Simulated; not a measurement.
# Fe2Li2Ge2, HSE06: a self-consistent calculation at fixed positions

Program: an electronic-structure code (development build), plane waves with its own PAW datasets. The cell is a known structure type with other elements put in, at an estimated volume. It was generated, and needn't be a real material.

## Input

Lengths are in Å, energies in eV and positions fractional. Keys for the starting density, mixing and convergence are left out.

```yaml
crystal:
  lattice:
    - [3.846598, 0.0, 0.0]
    - [0.0, 3.846598, 0.0]
    - [0.0, 0.0, 6.574185]
  atoms:
    - { symbol: Fe, position: [0.0, 0.0, 0.0], spin: 4.0 }
    - { symbol: Fe, position: [0.5, 0.5, 0.0], spin: -4.0 }
    - { symbol: Li, position: [0.5, 0.0, 0.6665] }
    - { symbol: Li, position: [0.0, 0.5, 0.3335] }
    - { symbol: Ge, position: [0.5, 0.0, 0.2056] }
    - { symbol: Ge, position: [0.0, 0.5, 0.7944] }
kpoints:
  mp_grid: { grid: [5, 5, 3], shift: [0, 0, 0] }
magnetization:
  spin_polarized: true
scf:
  occupations: { method: fermi_dirac, width: 0.0534 }
hamiltonian:
  pseudopotentials: { kind: paw }
  xc: hse06
basis:
  ecutwfc: 420
```

## Result

- Free energy: -17959.4072 eV per cell, -2993.2345 eV per atom (its zero depends on the PAW datasets)
- Energy extrapolated to zero smearing: -17959.4018 eV per cell
- Valence electrons: 66
- k-points at the start of the run: 12
- Spin: collinear
- Total spin moment of the cell: about 0.0 μB

Electrons near each atom are the smooth valence density's integral over a sphere (radii in Å: Fe 1.40, Li 1.40, Ge 1.40). The spheres may overlap, only waves up to 11 Å⁻¹ are summed, and the values aren't ionic charges. The spin moments are the program's own, from other spheres that don't overlap.

| Atom | Electrons | Spin moment, μB |
|---|---|---|
| Fe 1 | 15.85 | 2.91 |
| Fe 2 | 15.85 | -2.91 |
| Li 3 | 2.57 | 0.00 |
| Li 4 | 2.57 | 0.00 |
| Ge 5 | 13.36 | 0.00 |
| Ge 6 | 13.36 | 0.00 |

Long-wave Fourier components of the smooth valence density, as its integral over the cell times exp(-iG·r), in electrons:

| h k l | d, Å | Re | Im |
|---|---|---|---|
| 0 0 1 | 6.574 | 34.0 | 0.00 |
| 0 1 1 | 3.320 | 0.00 | -16.3 |
| 0 1 -1 | 3.320 | 0.00 | 16.3 |
| 1 0 1 | 3.320 | 0.00 | 16.3 |
| 1 0 -1 | 3.320 | 0.00 | -16.3 |
| 0 0 2 | 3.287 | 4.67 | 0.00 |
| 1 1 0 | 2.720 | -0.34 | 0.00 |
| 1 -1 0 | 2.720 | -0.34 | 0.00 |
| 1 1 1 | 2.513 | 17.1 | 0.00 |
| 1 1 -1 | 2.513 | 17.1 | 0.00 |
| 1 -1 1 | 2.513 | 17.1 | 0.00 |
| 1 -1 -1 | 2.513 | 17.1 | 0.00 |
| 0 1 2 | 2.499 | 0.00 | -12.0 |
| 0 1 -2 | 2.499 | 0.00 | 12.0 |

This state isn't known to be the ground state.
